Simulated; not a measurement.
# ZrB12, PBE: a self-consistent calculation at fixed positions

Program: an electronic-structure code (development build), plane waves with its own PAW datasets. The cell is disordered. It was generated, and needn't be a real material.

## Input

Lengths are in Å, energies in eV and positions fractional. Keys for the starting density, mixing and convergence are left out.

```yaml
crystal:
  lattice:
    - [4.613073, -0.424938, -0.012801]
    - [-0.286393, 4.837998, -0.546594]
    - [-0.059361, 0.871459, 4.518973]
  atoms:
    - { symbol: Zr, position: [0.571152, 0.687072, 0.008154] }
    - { symbol: B, position: [0.585669, 0.036673, 0.360015] }
    - { symbol: B, position: [0.991017, 0.027327, 0.248084] }
    - { symbol: B, position: [0.841015, 0.353647, 0.26957] }
    - { symbol: B, position: [0.865743, 0.946269, 0.624779] }
    - { symbol: B, position: [0.459347, 0.671273, 0.506672] }
    - { symbol: B, position: [0.040553, 0.464829, 0.925098] }
    - { symbol: B, position: [0.263797, 0.970131, 0.586206] }
    - { symbol: B, position: [0.308868, 0.333748, 0.697424] }
    - { symbol: B, position: [0.343325, 0.158892, 0.066705] }
    - { symbol: B, position: [0.828207, 0.561532, 0.589985] }
    - { symbol: B, position: [0.095823, 0.849708, 0.939258] }
    - { symbol: B, position: [0.110298, 0.668011, 0.305579] }
kpoints:
  mp_grid: { grid: [4, 4, 4], shift: [0.5, 0.0, 0.5] }
magnetization:
  spin_polarized: false
scf:
  occupations: { method: fermi_dirac, width: 0.1215 }
  lower_state_search: "off"
hamiltonian:
  pseudopotentials: { kind: paw }
  xc: pbe
basis:
  ecutwfc: 420
```

## Result

- Free energy: -6047.1312 eV per cell, -465.1639 eV per atom (its zero depends on the PAW datasets)
- Energy extrapolated to zero smearing: -6047.0322 eV per cell
- Valence electrons: 48
- k-points at the start of the run: 32
- Spin: not polarised

Electrons near each atom are the smooth valence density's integral over a sphere (radii in Å: Zr 1.40, B 1.15). The spheres may overlap, only waves up to 11 Å⁻¹ are summed, and the values aren't ionic charges.

| Atom | Electrons |
|---|---|
| Zr 1 | 10.57 |
| B 2 | 3.31 |
| B 3 | 3.31 |
| B 4 | 3.21 |
| B 5 | 3.21 |
| B 6 | 3.34 |
| B 7 | 3.09 |
| B 8 | 3.27 |
| B 9 | 2.98 |
| B 10 | 3.01 |
| B 11 | 3.12 |
| B 12 | 3.45 |
| B 13 | 3.24 |

Long-wave Fourier components of the smooth valence density, as its integral over the cell times exp(-iG·r), in electrons:

| h k l | d, Å | Re | Im |
|---|---|---|---|
| 0 1 0 | 4.809 | -1.19 | 8.87 |
| 0 0 1 | 4.587 | 4.18 | -1.56 |
| 1 0 0 | 4.580 | -2.74 | 0.70 |
| 1 -1 0 | 3.591 | 4.19 | 1.84 |
| 0 1 1 | 3.450 | -3.78 | 2.35 |
| 1 0 -1 | 3.276 | -5.14 | 0.59 |
| 1 0 1 | 3.207 | -1.45 | 0.30 |
| 0 1 -1 | 3.202 | -2.19 | 4.86 |
| 1 1 0 | 3.097 | -1.00 | -5.73 |
| 1 -1 -1 | 2.933 | 3.33 | -0.70 |
| 1 -1 1 | 2.733 | 4.30 | 4.83 |
| 1 1 1 | 2.607 | -1.58 | -5.35 |
| 1 1 -1 | 2.528 | -0.30 | -2.59 |
| 0 2 0 | 2.405 | -0.74 | -3.04 |

This state isn't known to be the ground state.
